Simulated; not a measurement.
# ZrCs2Br6, a composed functional: a self-consistent calculation at fixed positions

Program: an electronic-structure code (development build), plane waves with its own PAW datasets. The cell is a known structure type with other elements put in, at an estimated volume. It was generated, and needn't be a real material.

## Input

Lengths are in Å, energies in eV and positions fractional. Keys for the starting density, mixing and convergence are left out.

```yaml
crystal:
  lattice:
    - [0.0, 5.429842, 5.429842]
    - [5.429842, 0.0, 5.429842]
    - [5.429842, 5.429842, 0.0]
  atoms:
    - { symbol: Zr, position: [0.0, 0.0, 0.0] }
    - { symbol: Cs, position: [0.25, 0.25, 0.25] }
    - { symbol: Cs, position: [0.75, 0.75, 0.75] }
    - { symbol: Br, position: [0.765, 0.235, 0.235] }
    - { symbol: Br, position: [0.235, 0.765, 0.235] }
    - { symbol: Br, position: [0.235, 0.765, 0.765] }
    - { symbol: Br, position: [0.765, 0.235, 0.765] }
    - { symbol: Br, position: [0.235, 0.235, 0.765] }
    - { symbol: Br, position: [0.765, 0.765, 0.235] }
kpoints:
  mp_grid: { grid: [3, 3, 3], shift: [0.0, 0.0, 0.0] }
magnetization:
  spin_polarized: false
scf:
  occupations: { method: fermi_dirac }
  lower_state_search: "off"
hamiltonian:
  pseudopotentials: { kind: paw }
  xc: { exchange: r2scan, correlation: pbe }
basis:
  ecutwfc: 500
```

## Result

- Free energy: -32337.6055 eV per cell, -3593.0673 eV per atom (its zero depends on the PAW datasets)
- Energy extrapolated to zero smearing: -32337.6055 eV per cell
- Valence electrons: 72
- k-points at the start of the run: 4
- Spin: not polarised

Electrons near each atom are the smooth valence density's integral over a sphere (radii in Å: Zr 1.40, Cs 1.40, Br 1.40). The spheres may overlap, only waves up to 11 Å⁻¹ are summed, and the values aren't ionic charges.

| Atom | Electrons |
|---|---|
| Zr 1 | 10.01 |
| Cs 2 | 6.69 |
| Cs 3 | 6.69 |
| Br 4 | 6.20 |
| Br 5 | 6.20 |
| Br 6 | 6.20 |
| Br 7 | 6.20 |
| Br 8 | 6.20 |
| Br 9 | 6.20 |

Long-wave Fourier components of the smooth valence density, as its integral over the cell times exp(-iG·r), in electrons:

| h k l | d, Å | Re | Im |
|---|---|---|---|
| 0 0 1 | 6.270 | 13.0 | 0.00 |
| 0 1 0 | 6.270 | 13.0 | 0.00 |
| 1 0 0 | 6.270 | 13.0 | 0.00 |
| 1 1 1 | 6.270 | 13.0 | 0.00 |
| 0 1 1 | 5.430 | 7.93 | 0.00 |
| 1 0 1 | 5.430 | 7.93 | 0.00 |
| 1 1 0 | 5.430 | 7.93 | 0.00 |
| 1 2 1 | 3.840 | 8.15 | 0.00 |
| 2 1 1 | 3.840 | 8.15 | 0.00 |
| 0 1 -1 | 3.840 | 8.15 | 0.00 |
| 1 0 -1 | 3.840 | 8.15 | 0.00 |
| 1 1 2 | 3.840 | 8.15 | 0.00 |
| 1 -1 0 | 3.840 | 8.15 | 0.00 |
| 0 1 2 | 3.274 | 5.69 | 0.00 |

This state isn't known to be the ground state.
